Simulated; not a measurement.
# Ga2H2Sr, r2SCAN: a self-consistent calculation at fixed positions

Program: an electronic-structure code (development build), plane waves with its own PAW datasets. The cell is strained, with displaced atoms. It was generated, and needn't be a real material.

## Input

Lengths are in Å, energies in eV and positions fractional. Keys for the starting density, mixing and convergence are left out.

```yaml
crystal:
  lattice:
    - [2.152491, 3.658803, -0.093186]
    - [-2.162921, 3.664825, 0.00238]
    - [-0.102219, -0.056076, 4.694868]
  atoms:
    - { symbol: Ga, position: [0.332584, 0.294164, 0.464943] }
    - { symbol: Ga, position: [0.678842, 0.665658, 0.54528] }
    - { symbol: H, position: [0.299036, 0.346867, 0.126326] }
    - { symbol: H, position: [0.65876, 0.650617, 0.866671] }
    - { symbol: Sr, position: [0.971742, 0.977334, 0.998596] }
kpoints:
  mp_grid: { grid: [5, 5, 4], shift: [0.5, 0.0, 0.5] }
magnetization:
  spin_polarized: false
scf:
  occupations: { method: methfessel_paxton, width: 0.0279 }
  lower_state_search: "off"
hamiltonian:
  pseudopotentials: { kind: paw }
  xc: r2scan
basis:
  ecutwfc: 500
```

## Result

- Free energy: -11169.7120 eV per cell, -2233.9424 eV per atom (its zero depends on the PAW datasets)
- Energy extrapolated to zero smearing: -11169.7120 eV per cell
- Valence electrons: 38
- k-points at the start of the run: 50
- Spin: not polarised

Electrons near each atom are the smooth valence density's integral over a sphere (radii in Å: Ga 1.40, H 0.66, Sr 1.40). The spheres may overlap, only waves up to 11 Å⁻¹ are summed, and the values aren't ionic charges.

| Atom | Electrons |
|---|---|
| Ga 1 | 12.42 |
| Ga 2 | 12.51 |
| H 3 | 0.71 |
| H 4 | 0.74 |
| Sr 5 | 8.04 |

Long-wave Fourier components of the smooth valence density, as the integral over the cell of the density times exp(-iG·r), in electrons:

| h k l | d, Å | Re | Im |
|---|---|---|---|
| 0 0 1 | 4.690 | -13.4 | 0.77 |
| 0 1 0 | 3.722 | -3.18 | -0.19 |
| 1 0 0 | 3.710 | -4.44 | 1.27 |
| 1 1 0 | 3.661 | -8.06 | 0.54 |
| 1 0 -1 | 2.983 | 17.3 | 0.77 |
| 0 1 1 | 2.952 | 5.76 | 0.89 |
| 1 1 -1 | 2.921 | 10.3 | 2.14 |
| 0 1 -1 | 2.880 | 15.3 | 2.30 |
| 1 1 1 | 2.852 | 18.7 | 2.27 |
| 1 0 1 | 2.841 | 6.95 | 0.32 |
| 0 0 2 | 2.345 | 16.9 | -0.83 |
| 1 -1 0 | 2.156 | 18.1 | -2.12 |
| 1 2 0 | 2.127 | 16.9 | 4.30 |
| 2 1 0 | 2.121 | 17.4 | 2.30 |

This state isn't known to be the ground state.
